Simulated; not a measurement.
# Dy2C4Ni2, r2SCAN: a self-consistent calculation at fixed positions

Program: an electronic-structure code (development build), plane waves with its own PAW datasets. The cell is strained, with displaced atoms. It was generated, and needn't be a real material.

## Input

Lengths are in Å, energies in eV and positions fractional. Keys for the starting density, mixing and convergence are left out.

```yaml
crystal:
  lattice:
    - [-6.980095, 0.031045, -0.141503]
    - [0.069746, -2.170243, 2.90895]
    - [0.050125, 2.215714, 2.942876]
  atoms:
    - { symbol: Dy, position: [0.002626, 0.99662, 0.997885] }
    - { symbol: Dy, position: [0.497845, 0.009338, 0.999314] }
    - { symbol: C, position: [0.250002, 0.1421, 0.456041] }
    - { symbol: C, position: [0.746004, 0.154101, 0.449035] }
    - { symbol: C, position: [0.250937, 0.452176, 0.144685] }
    - { symbol: C, position: [0.750866, 0.44951, 0.137556] }
    - { symbol: Ni, position: [0.245952, 0.614353, 0.614744] }
    - { symbol: Ni, position: [0.749981, 0.616791, 0.625703] }
kpoints:
  mp_grid: { grid: [3, 5, 5], shift: [0.5, 0.5, 0.0] }
magnetization:
  spin_polarized: false
scf:
  occupations: { method: fermi_dirac, width: 0.0412 }
  lower_state_search: standard
hamiltonian:
  pseudopotentials: { kind: paw }
  xc: r2scan
basis:
  ecutwfc: 500
```

## Result

- Free energy: -33926.4934 eV per cell, -4240.8117 eV per atom (its zero depends on the PAW datasets)
- Energy extrapolated to zero smearing: -33926.4218 eV per cell
- Valence electrons: 92
- k-points at the start of the run: 38
- Spin: not polarised

Electrons near each atom are the smooth valence density's integral over a sphere (radii in Å: Dy 1.40, C 1.06, Ni 1.38). The spheres may overlap, only waves up to 11 Å⁻¹ are summed, and the values aren't ionic charges.

| Atom | Electrons |
|---|---|
| Dy 1 | 18.03 |
| Dy 2 | 18.03 |
| C 3 | 4.40 |
| C 4 | 4.42 |
| C 5 | 4.38 |
| C 6 | 4.46 |
| Ni 7 | 18.85 |
| Ni 8 | 18.81 |

Long-wave Fourier components of the smooth valence density, as its integral over the cell times exp(-iG·r), in electrons:

| h k l | d, Å | Re | Im |
|---|---|---|---|
| 1 0 0 | 6.976 | 0.34 | -0.54 |
| 0 0 1 | 3.535 | 5.09 | 14.5 |
| 2 0 0 | 3.488 | -12.0 | -0.90 |
| 0 1 0 | 3.482 | 4.20 | 12.9 |
| 1 0 -1 | 3.175 | 0.47 | 0.00 |
| 1 -1 0 | 3.156 | -0.28 | -1.74 |
| 1 0 1 | 3.132 | -0.88 | 0.76 |
| 1 1 0 | 3.077 | -0.29 | 0.93 |
| 0 1 1 | 2.924 | 19.4 | -21.9 |
| 1 -1 -1 | 2.737 | -0.06 | -2.17 |
| 1 1 1 | 2.658 | 0.26 | -0.79 |
| 2 0 -1 | 2.504 | 40.5 | 13.2 |
| 2 -1 0 | 2.504 | 41.2 | 12.9 |
| 2 0 1 | 2.462 | 40.8 | -12.1 |

This state isn't known to be the ground state.
